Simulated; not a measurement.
# Tl3AsS3, r2SCAN with spin-orbit coupling: a self-consistent calculation at fixed positions

Program: an electronic-structure code (development build), plane waves with its own PAW datasets. The cell matches entry 9011432 of the Crystallography Open Database, at 0.999 times its volume per atom.

## Input

Lengths are in Å, energies in eV and positions fractional. Keys for the starting density, mixing and convergence are left out.

```yaml
crystal:
  lattice:
    - [5.994403, 0.0, 0.0]
    - [-1.639202, 5.76592, 0.0]
    - [-1.639202, -2.170168, 5.341933]
  atoms:
    - { symbol: Tl, position: [0.9957, 0.9957, 0.6088] }
    - { symbol: Tl, position: [0.6088, 0.9957, 0.9957] }
    - { symbol: Tl, position: [0.9957, 0.6088, 0.9957] }
    - { symbol: As, position: [0.4458, 0.4458, 0.4458] }
    - { symbol: S, position: [0.431, 0.431, 0.067] }
    - { symbol: S, position: [0.067, 0.431, 0.431] }
    - { symbol: S, position: [0.431, 0.067, 0.431] }
kpoints:
  mp_grid: { grid: [4, 4, 4], shift: [0.5, 0.5, 0.5] }
magnetization:
  noncollinear: true
  spin_orbit: true
scf:
  occupations: { method: gaussian, width: 0.0235 }
hamiltonian:
  pseudopotentials: { kind: paw_fr }
  xc: r2scan
basis:
  ecutwfc: 500
```

## Result

- Free energy: -41857.5285 eV per cell, -5979.6469 eV per atom (its zero depends on the PAW datasets)
- Energy extrapolated to zero smearing: -41857.5285 eV per cell
- Valence electrons: 72
- k-points at the start of the run: 10
- Spin: spinor wavefunctions, with every site's spin moment under 0.01 μB

Electrons near each atom are the smooth valence density's integral over a sphere (radii in Å: Tl 1.40, As 1.40, S 1.32). The spheres may overlap, only waves up to 11 Å⁻¹ are summed, and the values aren't ionic charges.

| Atom | Electrons |
|---|---|
| Tl 1 | 11.18 |
| Tl 2 | 11.18 |
| Tl 3 | 11.18 |
| As 4 | 14.29 |
| S 5 | 5.33 |
| S 6 | 5.33 |
| S 7 | 5.33 |

Long-wave Fourier components of the smooth valence density, as its integral over the cell times exp(-iG·r), in electrons:

| h k l | d, Å | Re | Im |
|---|---|---|---|
| 0 0 1 | 5.342 | -3.74 | -3.01 |
| 1 0 0 | 5.342 | -3.74 | -3.01 |
| 0 1 0 | 5.342 | -3.74 | -3.01 |
| 1 -1 0 | 4.783 | 6.02 | 0.00 |
| 1 0 -1 | 4.783 | 6.02 | 0.00 |
| 0 1 -1 | 4.783 | 6.02 | 0.00 |
| 1 -1 1 | 3.563 | -21.8 | 1.63 |
| 1 -1 -1 | 3.563 | -21.8 | -1.63 |
| 1 1 -1 | 3.563 | -21.8 | 1.63 |
| 1 0 1 | 3.220 | -0.38 | 18.1 |
| 0 1 1 | 3.220 | -0.38 | 18.1 |
| 1 1 0 | 3.220 | -0.38 | 18.1 |
| 0 1 -2 | 2.858 | -8.50 | 10.2 |
| 1 0 -2 | 2.858 | -8.50 | 10.2 |

This state isn't known to be the ground state.
